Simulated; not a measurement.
# YVK2Br6, PBE: a self-consistent calculation at fixed positions

Program: an electronic-structure code (development build), plane waves with its own PAW datasets. The cell is a crystal's, with a point defect. It was generated, and needn't be a real material.

## Input

Lengths are in Å, energies in eV and positions fractional. Keys for the starting density, mixing and convergence are left out.

```yaml
crystal:
  lattice:
    - [3.986919, 6.719484, -0.058069]
    - [-3.502428, 6.439763, 0.151612]
    - [-0.175057, 0.045089, 6.244653]
  atoms:
    - { symbol: "Y", position: [0.998834, 0.002741, 0.98787] }
    - { symbol: V, position: [0.008357, 0.979085, 0.496869] }
    - { symbol: K, position: [0.332739, 0.340352, 0.751601] }
    - { symbol: K, position: [0.671481, 0.675391, 0.252088] }
    - { symbol: Br, position: [0.168173, 0.157268, 0.259907] }
    - { symbol: Br, position: [0.850503, 0.308338, 0.758885] }
    - { symbol: Br, position: [0.696379, 0.143834, 0.245814] }
    - { symbol: Br, position: [0.830221, 0.846664, 0.744543] }
    - { symbol: Br, position: [0.177236, 0.674703, 0.259482] }
    - { symbol: Br, position: [0.315276, 0.837377, 0.750351] }
kpoints:
  mp_grid: { grid: [3, 3, 3], shift: [0.5, 0.0, 0.0] }
magnetization:
  spin_polarized: false
scf:
  occupations: { method: fermi_dirac }
  lower_state_search: "off"
hamiltonian:
  pseudopotentials: { kind: paw }
  xc: pbe
basis:
  ecutwfc: 420
```

## Result

- Free energy: -26547.4795 eV per cell, -2654.7480 eV per atom (its zero depends on the PAW datasets)
- Energy extrapolated to zero smearing: -26547.3377 eV per cell
- Valence electrons: 84
- k-points at the start of the run: 14
- Spin: not polarised

Electrons near each atom are the smooth valence density's integral over a sphere (radii in Å: Y 1.40, V 1.40, K 1.40, Br 1.40). The spheres may overlap, only waves up to 11 Å⁻¹ are summed, and the values aren't ionic charges.

| Atom | Electrons |
|---|---|
| Y 1 | 9.37 |
| V 2 | 12.19 |
| K 3 | 7.77 |
| K 4 | 7.77 |
| Br 5 | 6.16 |
| Br 6 | 6.32 |
| Br 7 | 6.20 |
| Br 8 | 6.20 |
| Br 9 | 6.23 |
| Br 10 | 6.20 |

Long-wave Fourier components of the smooth valence density, as its integral over the cell times exp(-iG·r), in electrons:

| h k l | d, Å | Re | Im |
|---|---|---|---|
| 1 0 0 | 6.708 | 21.0 | -0.83 |
| 1 1 0 | 6.565 | 20.8 | 1.29 |
| 0 1 0 | 6.291 | 21.4 | 1.80 |
| 0 0 1 | 6.237 | -3.10 | 0.42 |
| 1 0 -1 | 4.667 | -6.91 | 0.62 |
| 1 1 1 | 4.562 | -6.45 | 0.06 |
| 0 1 1 | 4.559 | 1.40 | -2.21 |
| 1 1 -1 | 4.483 | 1.32 | -2.08 |
| 1 0 1 | 4.475 | 0.74 | 1.73 |
| 0 1 -1 | 4.309 | -7.29 | -1.99 |
| 2 1 0 | 3.905 | 20.5 | -1.55 |
| 1 -1 0 | 3.732 | 20.2 | 0.84 |
| 1 2 0 | 3.658 | 19.7 | 1.15 |
| 2 0 0 | 3.354 | -2.67 | 0.20 |

This state isn't known to be the ground state.
